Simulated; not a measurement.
# Sc4Au4Si4, PBE: a self-consistent calculation at fixed positions

Program: an electronic-structure code (development build), plane waves with its own PAW datasets. The cell is strained, with displaced atoms. It was generated, and needn't be a real material.

## Input

Lengths are in Å, energies in eV and positions fractional. Keys for the starting density, mixing and convergence are left out.

```yaml
crystal:
  lattice:
    - [6.331796, 3.7107, -0.066183]
    - [-2.056622, 3.61721, -0.02928]
    - [-0.029802, -0.071814, 6.7997]
  atoms:
    - { symbol: Sc, position: [0.996349, 0.998776, 0.493933] }
    - { symbol: Sc, position: [0.508377, 0.487427, 0.497328] }
    - { symbol: Au, position: [0.333986, 0.003178, 0.207491] }
    - { symbol: Au, position: [0.825346, 0.493552, 0.20762] }
    - { symbol: Au, position: [0.345066, 0.998696, 0.771189] }
    - { symbol: Au, position: [0.829909, 0.485131, 0.77914] }
    - { symbol: Sc, position: [0.002358, 0.979644, 0.997154] }
    - { symbol: Sc, position: [0.507848, 0.48991, 0.994176] }
    - { symbol: Si, position: [0.162316, 0.497497, 0.294464] }
    - { symbol: Si, position: [0.671182, 0.022546, 0.300078] }
    - { symbol: Si, position: [0.162083, 0.511246, 0.694384] }
    - { symbol: Si, position: [0.66569, 0.988719, 0.706625] }
kpoints:
  mp_grid: { grid: [3, 4, 3], shift: [0.0, 0.5, 0.5] }
magnetization:
  spin_polarized: false
scf:
  occupations: { method: gaussian, width: 0.1095 }
  lower_state_search: "off"
hamiltonian:
  pseudopotentials: { kind: paw }
  xc: pbe
basis:
  ecutwfc: 420
```

## Result

- Free energy: -63692.4716 eV per cell, -5307.7060 eV per atom (its zero depends on the PAW datasets)
- Energy extrapolated to zero smearing: -63692.4691 eV per cell
- Valence electrons: 136
- k-points at the start of the run: 18
- Spin: not polarised

Electrons near each atom are the smooth valence density's integral over a sphere (radii in Å: Sc 1.40, Au 1.40, Si 1.40). The spheres may overlap, only waves up to 11 Å⁻¹ are summed, and the values aren't ionic charges.

| Atom | Electrons |
|---|---|
| Sc 1 | 9.66 |
| Sc 2 | 9.66 |
| Au 3 | 18.10 |
| Au 4 | 18.18 |
| Au 5 | 18.14 |
| Au 6 | 18.18 |
| Sc 7 | 9.57 |
| Sc 8 | 9.62 |
| Si 9 | 3.55 |
| Si 10 | 3.66 |
| Si 11 | 3.54 |
| Si 12 | 3.72 |

Long-wave Fourier components of the smooth valence density, as the integral over the cell of the density times exp(-iG·r), in electrons:

| h k l | d, Å | Re | Im |
|---|---|---|---|
| 1 0 0 | 7.338 | -2.01 | 2.52 |
| 0 0 1 | 6.798 | 10.6 | 0.73 |
| 1 0 -1 | 5.032 | 0.20 | 1.65 |
| 1 0 1 | 4.943 | -0.41 | -0.50 |
| 0 1 0 | 4.160 | 0.05 | -2.23 |
| 2 0 0 | 3.669 | -0.94 | 39.7 |
| 1 1 0 | 3.639 | 0.37 | -40.3 |
| 1 -1 0 | 3.599 | -3.01 | -42.8 |
| 0 1 -1 | 3.571 | -0.50 | 0.65 |
| 0 1 1 | 3.527 | -0.78 | 0.49 |
| 0 0 2 | 3.399 | -23.6 | -3.66 |
| 2 0 -1 | 3.253 | -3.07 | 8.08 |
| 1 1 -1 | 3.237 | -4.66 | -9.60 |
| 2 0 1 | 3.205 | -6.14 | 11.8 |

This state isn't known to be the ground state.
